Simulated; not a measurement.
# Sr2V6O8, r2SCAN: a self-consistent calculation at fixed positions

Program: an electronic-structure code (development build), plane waves with its own PAW datasets. The cell is a known structure type with other elements put in, at an estimated volume. It was generated, and needn't be a real material.

## Input

Lengths are in Å, energies in eV and positions fractional. Keys for the starting density, mixing and convergence are left out.

```yaml
crystal:
  lattice:
    - [5.767667, 0.0, 0.0]
    - [0.0, 5.767667, 0.0]
    - [0.0, 0.0, 5.767667]
  atoms:
    - { symbol: Sr, position: [0.0, 0.0, 0.0] }
    - { symbol: Sr, position: [0.5, 0.5, 0.5] }
    - { symbol: V, position: [0.25, 0.0, 0.5], spin: 2.0 }
    - { symbol: V, position: [0.5, 0.75, 0.0], spin: -2.0 }
    - { symbol: V, position: [0.75, 0.0, 0.5], spin: -2.0 }
    - { symbol: V, position: [0.5, 0.25, 0.0], spin: 2.0 }
    - { symbol: V, position: [0.0, 0.5, 0.75], spin: 2.0 }
    - { symbol: V, position: [0.0, 0.5, 0.25], spin: -2.0 }
    - { symbol: O, position: [0.25, 0.25, 0.25] }
    - { symbol: O, position: [0.25, 0.75, 0.75] }
    - { symbol: O, position: [0.75, 0.75, 0.25] }
    - { symbol: O, position: [0.75, 0.25, 0.75] }
    - { symbol: O, position: [0.75, 0.75, 0.75] }
    - { symbol: O, position: [0.75, 0.25, 0.25] }
    - { symbol: O, position: [0.25, 0.25, 0.75] }
    - { symbol: O, position: [0.25, 0.75, 0.25] }
kpoints:
  mp_grid: { grid: [3, 3, 3], shift: [0.5, 0.5, 0.5] }
magnetization:
  spin_polarized: true
scf:
  occupations: { method: fermi_dirac }
hamiltonian:
  pseudopotentials: { kind: paw }
  xc: r2scan
basis:
  ecutwfc: 500
```

## Result

- Free energy: -29176.2837 eV per cell, -1823.5177 eV per atom (its zero depends on the PAW datasets)
- Energy extrapolated to zero smearing: -29176.1729 eV per cell
- Valence electrons: 146
- k-points at the start of the run: 14 (the crystal's symmetry wasn't imposed)
- Spin: collinear
- Total spin moment of the cell: about 0.0 μB

Electrons near each atom are the smooth valence density's integral over a sphere (radii in Å: Sr 1.40, V 1.40, O 0.95). The spheres may overlap, only waves up to 11 Å⁻¹ are summed, and the values aren't ionic charges. The spin moments are the program's own, from other spheres that don't overlap.

| Atom | Electrons | Spin moment, μB |
|---|---|---|
| Sr 1 | 8.32 | 0.00 |
| Sr 2 | 8.32 | 0.00 |
| V 3 | 12.43 | 1.70 |
| V 4 | 12.43 | -1.70 |
| V 5 | 12.43 | -1.70 |
| V 6 | 12.43 | 1.70 |
| V 7 | 12.43 | 1.70 |
| V 8 | 12.43 | -1.70 |
| O 9 | 5.78 | -0.03 |
| O 10 | 5.78 | -0.03 |
| O 11 | 5.78 | 0.07 |
| O 12 | 5.78 | -0.03 |
| O 13 | 5.78 | 0.03 |
| O 14 | 5.78 | 0.03 |
| O 15 | 5.78 | -0.07 |
| O 16 | 5.78 | 0.03 |

Long-wave Fourier components of the smooth valence density, as its integral over the cell times exp(-iG·r), in electrons:

| h k l | d, Å | Re | Im |
|---|---|---|---|
| 0 1 1 | 4.078 | -7.20 | 0.00 |
| 0 1 -1 | 4.078 | -7.20 | 0.00 |
| 1 0 1 | 4.078 | -7.20 | 0.00 |
| 1 0 -1 | 4.078 | -7.20 | 0.00 |
| 1 1 0 | 4.078 | -7.20 | 0.00 |
| 1 -1 0 | 4.078 | -7.20 | 0.00 |
| 0 0 2 | 2.884 | -9.60 | 0.00 |
| 0 2 0 | 2.884 | -9.60 | 0.00 |
| 2 0 0 | 2.884 | -9.60 | 0.00 |
| 0 1 2 | 2.579 | 29.6 | 0.00 |
| 0 1 -2 | 2.579 | 29.6 | 0.00 |
| 0 2 1 | 2.579 | -29.6 | 0.00 |
| 0 2 -1 | 2.579 | -29.6 | 0.00 |
| 1 0 2 | 2.579 | -29.6 | 0.00 |

This state isn't known to be the ground state.
